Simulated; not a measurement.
# W4Zr2, a composed functional: a self-consistent calculation at fixed positions

Program: an electronic-structure code (development build), plane waves with its own PAW datasets. The cell is strained, with displaced atoms. It was generated, and needn't be a real material.

## Input

Lengths are in Å, energies in eV and positions fractional. Keys for the starting density, mixing and convergence are left out.

```yaml
crystal:
  lattice:
    - [0.041305, 3.843382, 3.798265]
    - [3.909459, -0.000472, 3.840041]
    - [3.875153, 3.850852, 0.033835]
  atoms:
    - { symbol: W, position: [0.645105, 0.585968, 0.635469] }
    - { symbol: W, position: [0.138176, 0.631856, 0.604788] }
    - { symbol: W, position: [0.647347, 0.616773, 0.113151] }
    - { symbol: W, position: [0.609504, 0.133065, 0.634992] }
    - { symbol: Zr, position: [0.980051, 0.975357, 0.03483] }
    - { symbol: Zr, position: [0.226938, 0.229373, 0.289532] }
kpoints:
  mp_grid: { grid: [4, 4, 4], shift: [0.0, 0.5, 0.0] }
magnetization:
  spin_polarized: false
scf:
  occupations: { method: gaussian, width: 0.1164 }
  lower_state_search: "off"
hamiltonian:
  pseudopotentials: { kind: paw }
  xc: { exchange: { rpw86: 0.39, b88: 0.61 }, correlation: lyp }
basis:
  ecutwfc: 420
```

## Result

- Free energy: -50105.2840 eV per cell, -8350.8807 eV per atom (its zero depends on the PAW datasets)
- Energy extrapolated to zero smearing: -50105.2760 eV per cell
- Valence electrons: 80
- k-points at the start of the run: 32
- Spin: not polarised

Electrons near each atom are the smooth valence density's integral over a sphere (radii in Å: W 1.40, Zr 1.40). The spheres may overlap, only waves up to 11 Å⁻¹ are summed, and the values aren't ionic charges.

| Atom | Electrons |
|---|---|
| W 1 | 12.65 |
| W 2 | 12.67 |
| W 3 | 12.64 |
| W 4 | 12.64 |
| Zr 5 | 10.02 |
| Zr 6 | 10.03 |

Long-wave Fourier components of the smooth valence density, as its integral over the cell times exp(-iG·r), in electrons:

| h k l | d, Å | Re | Im |
|---|---|---|---|
| 0 1 0 | 4.464 | -7.07 | 5.04 |
| 1 1 1 | 4.463 | -6.95 | -4.99 |
| 0 0 1 | 4.410 | -7.73 | 4.96 |
| 1 0 0 | 4.399 | -4.13 | 7.69 |
| 0 1 1 | 3.871 | 2.41 | 0.47 |
| 1 0 1 | 3.847 | -1.27 | 0.23 |
| 1 1 0 | 3.802 | 1.01 | 0.06 |
| 1 2 1 | 2.740 | 10.6 | 0.46 |
| 1 1 2 | 2.731 | 10.3 | -2.02 |
| 1 -1 0 | 2.726 | 9.97 | -4.39 |
| 0 1 -1 | 2.707 | 9.24 | 4.82 |
| 2 1 1 | 2.701 | 10.1 | 2.36 |
| 1 0 -1 | 2.686 | 9.76 | 7.04 |
| 1 2 2 | 2.343 | 11.5 | -10.9 |

This state isn't known to be the ground state.
